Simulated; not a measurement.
# Y2Pd2K2O6, revPBE: a self-consistent calculation at fixed positions

Program: an electronic-structure code (development build), plane waves with its own PAW datasets. The cell is a known structure type with other elements put in, then strained and with its atoms displaced. It was generated, and needn't be a real material.

## Input

Lengths are in Å, energies in eV and positions fractional. Keys for the starting density, mixing and convergence are left out.

```yaml
crystal:
  lattice:
    - [0.018588, 3.820839, 0.088658]
    - [6.534336, -1.879304, 0.00973]
    - [1.828728, -0.151084, -6.959734]
  atoms:
    - { symbol: "Y", position: [0.68417, 0.298072, 0.918851] }
    - { symbol: "Y", position: [0.358691, 0.688634, 0.083842] }
    - { symbol: Pd, position: [0.987996, 0.984545, 0.238871] }
    - { symbol: Pd, position: [0.98808, 0.964378, 0.784836] }
    - { symbol: K, position: [0.344379, 0.703912, 0.565127] }
    - { symbol: K, position: [0.636269, 0.292108, 0.4491] }
    - { symbol: O, position: [0.830874, 0.660859, 0.874976] }
    - { symbol: O, position: [0.188479, 0.334754, 0.123009] }
    - { symbol: O, position: [0.465984, 0.002142, 0.79425] }
    - { symbol: O, position: [0.491563, 0.012981, 0.203538] }
    - { symbol: O, position: [0.141236, 0.307416, 0.733604] }
    - { symbol: O, position: [0.844332, 0.710587, 0.279189] }
kpoints:
  mp_grid: { grid: [5, 3, 3], shift: [0.0, 0.5, 0.5] }
magnetization:
  spin_polarized: false
scf:
  occupations: { method: fermi_dirac }
  lower_state_search: "off"
hamiltonian:
  pseudopotentials: { kind: paw }
  xc: revpbe
basis:
  ecutwfc: 420
```

## Result

- Free energy: -28163.9878 eV per cell, -2346.9990 eV per atom (its zero depends on the PAW datasets)
- Energy extrapolated to zero smearing: -28163.9807 eV per cell
- Valence electrons: 112
- k-points at the start of the run: 23
- Spin: not polarised

Electrons near each atom are the smooth valence density's integral over a sphere (radii in Å: Y 1.40, Pd 1.40, K 1.40, O 0.95). The spheres may overlap, only waves up to 11 Å⁻¹ are summed, and the values aren't ionic charges.

| Atom | Electrons |
|---|---|
| Y 1 | 8.96 |
| Y 2 | 8.92 |
| Pd 3 | 18.25 |
| Pd 4 | 18.03 |
| K 5 | 7.93 |
| K 6 | 7.90 |
| O 7 | 5.71 |
| O 8 | 5.65 |
| O 9 | 5.83 |
| O 10 | 5.78 |
| O 11 | 5.65 |
| O 12 | 5.83 |

Long-wave Fourier components of the smooth valence density, as its integral over the cell times exp(-iG·r), in electrons:

| h k l | d, Å | Re | Im |
|---|---|---|---|
| 0 0 1 | 6.969 | 15.9 | 0.33 |
| 0 1 0 | 6.341 | 23.6 | 4.29 |
| 0 1 1 | 5.400 | 6.97 | -1.10 |
| 0 1 -1 | 4.203 | -1.36 | 1.23 |
| 1 0 0 | 3.677 | 13.1 | 1.13 |
| 1 -1 0 | 3.635 | 12.9 | -2.71 |
| 0 0 2 | 3.485 | -26.9 | 3.35 |
| 0 1 2 | 3.432 | -28.5 | -0.35 |
| 1 -1 -1 | 3.386 | 2.40 | 3.33 |
| 1 0 1 | 3.289 | 4.62 | 1.57 |
| 1 0 -1 | 3.216 | 3.36 | -0.89 |
| 0 2 1 | 3.199 | 0.47 | -0.36 |
| 0 2 0 | 3.171 | 2.35 | 6.58 |
| 1 -1 1 | 3.081 | 4.55 | -1.95 |

This state isn't known to be the ground state.
